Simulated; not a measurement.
# AgCe, HSE06: a self-consistent calculation at fixed positions

Program: an electronic-structure code (development build), plane waves with its own PAW datasets. The cell matches entry 1509185 of the Crystallography Open Database, at 0.976 times its volume per atom.

## Input

Lengths are in Å, energies in eV and positions fractional. Keys for the starting density, mixing and convergence are left out.

```yaml
crystal:
  lattice:
    - [3.76903672, 0.0, 0.0]
    - [0.0, 3.76903672, 0.0]
    - [0.0, 0.0, 3.76903672]
  atoms:
    - { symbol: Ag, position: [0.0, 0.0, 0.0] }
    - { symbol: Ce, position: [0.5, 0.5, 0.5], spin: 1.0 }
kpoints:
  mp_grid: { grid: [5, 5, 5], shift: [0, 0, 0] }
magnetization:
  spin_polarized: true
scf:
  occupations: { method: fermi_dirac }
hamiltonian:
  pseudopotentials: { kind: paw }
  xc: hse06
basis:
  ecutwfc: 420
```

## Result

- Free energy: -14173.3113 eV per cell, -7086.6556 eV per atom (its zero depends on the PAW datasets)
- Energy extrapolated to zero smearing: -14173.2876 eV per cell
- Valence electrons: 31
- k-points at the start of the run: 10
- Spin: collinear
- Total spin moment of the cell: about 1.1 μB

Electrons near each atom are the smooth valence density's integral over a sphere (radii in Å: Ag 1.40, Ce 1.40). The spheres may overlap, only waves up to 11 Å⁻¹ are summed, and the values aren't ionic charges. The spin moments are the program's own, from other spheres that don't overlap.

| Atom | Electrons | Spin moment, μB |
|---|---|---|
| Ag 1 | 18.13 | 0.01 |
| Ce 2 | 9.24 | 1.05 |

Long-wave Fourier components of the smooth valence density, as its integral over the cell times exp(-iG·r), in electrons:

| h k l | d, Å | Re | Im |
|---|---|---|---|
| 0 0 1 | 3.769 | 8.36 | 0.00 |
| 0 1 0 | 3.769 | 8.36 | 0.00 |
| 1 0 0 | 3.769 | 8.36 | 0.00 |
| 0 1 1 | 2.665 | 15.1 | 0.00 |
| 0 1 -1 | 2.665 | 15.1 | 0.00 |
| 1 0 1 | 2.665 | 15.1 | 0.00 |
| 1 0 -1 | 2.665 | 15.1 | 0.00 |
| 1 1 0 | 2.665 | 15.1 | 0.00 |
| 1 -1 0 | 2.665 | 15.1 | 0.00 |
| 1 1 1 | 2.176 | 6.96 | 0.00 |
| 1 1 -1 | 2.176 | 6.99 | 0.00 |
| 1 -1 1 | 2.176 | 6.99 | 0.00 |
| 1 -1 -1 | 2.176 | 6.99 | 0.00 |
| 0 0 2 | 1.885 | 8.79 | 0.00 |

This state isn't known to be the ground state. A hybrid can settle in a wrong state on a partly filled d or f shell, so these values are doubtful.
